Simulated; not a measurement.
# Nd4Tl2, PBE +U: a self-consistent calculation at fixed positions

Program: an electronic-structure code (development build), plane waves with its own PAW datasets. The cell matches entry 1538925 of the Crystallography Open Database, at 0.967 times its volume per atom.

## Input

Lengths are in Å, energies in eV and positions fractional. Keys for the starting density, mixing and convergence are left out.

```yaml
crystal:
  lattice:
    - [5.43606142, 0.0, 0.0]
    - [-2.71803071, 4.70776959, 0.0]
    - [0.0, 0.0, 6.76195417]
  atoms:
    - { symbol: Nd, position: [0.3333, 0.6667, 0.75] }
    - { symbol: Nd, position: [0.6666, 0.3333, 0.25] }
    - { symbol: Tl, position: [0.3333, 0.6667, 0.25] }
    - { symbol: Tl, position: [0.6666, 0.3333, 0.75] }
    - { symbol: Nd, position: [0.0, 0.0, 0.0] }
    - { symbol: Nd, position: [0.0, 0.0, 0.5] }
kpoints:
  mp_grid: { grid: [4, 4, 3], shift: [0.0, 0.0, 0.5] }
magnetization:
  spin_polarized: true
scf:
  occupations: { method: fermi_dirac, width: 0.0147 }
hamiltonian:
  pseudopotentials: { kind: paw }
  xc: pbe
  hubbard:
    projectors: all-electron-ortho-atomic
    sites: [{ species: Nd, l: f, u_eff: 2.34 }]
basis:
  ecutwfc: 420
```

## Result

- Free energy: -52211.9049 eV per cell, -8701.9841 eV per atom (its zero depends on the PAW datasets)
- Energy extrapolated to zero smearing: -52211.9016 eV per cell
- Valence electrons: 82
- k-points at the start of the run: 26 (the crystal's symmetry wasn't imposed)
- Spin: collinear
- Total spin moment of the cell: about 14.5 μB

Electrons near each atom are the smooth valence density's integral over a sphere (radii in Å: Nd 1.40, Tl 1.40). The spheres may overlap, only waves up to 11 Å⁻¹ are summed, and the values aren't ionic charges. The spin moments are the program's own, from other spheres that don't overlap.

| Atom | Electrons | Spin moment, μB |
|---|---|---|
| Nd 1 | 11.57 | 3.25 |
| Nd 2 | 11.57 | 3.25 |
| Tl 3 | 11.48 | -0.04 |
| Tl 4 | 11.48 | -0.04 |
| Nd 5 | 11.60 | 3.57 |
| Nd 6 | 11.61 | 3.58 |

Long-wave Fourier components of the smooth valence density, as its integral over the cell times exp(-iG·r), in electrons:

| h k l | d, Å | Re | Im |
|---|---|---|---|
| 0 1 0 | 4.708 | 0.03 | 0.00 |
| 0 1 1 | 3.864 | 0.41 | 0.00 |
| 0 1 -1 | 3.864 | -0.42 | 0.00 |
| 1 0 1 | 3.864 | -0.46 | 0.00 |
| 1 0 -1 | 3.864 | 0.45 | 0.00 |
| 1 -1 1 | 3.864 | 0.45 | 0.00 |
| 1 -1 -1 | 3.864 | -0.46 | 0.00 |
| 0 0 2 | 3.381 | -15.6 | 0.00 |
| 0 1 2 | 2.746 | 23.6 | 0.00 |
| 0 1 -2 | 2.746 | 23.5 | 0.00 |
| 1 0 2 | 2.746 | 23.6 | 0.00 |
| 1 0 -2 | 2.746 | 23.6 | 0.00 |
| 1 -1 2 | 2.746 | 23.6 | 0.00 |
| 1 -1 -2 | 2.746 | 23.6 | 0.00 |

A later search on this cell and these settings reached a lower state, so the state above isn't the ground state. An open f shell has many self-consistent states, and a run often ends in a higher one.
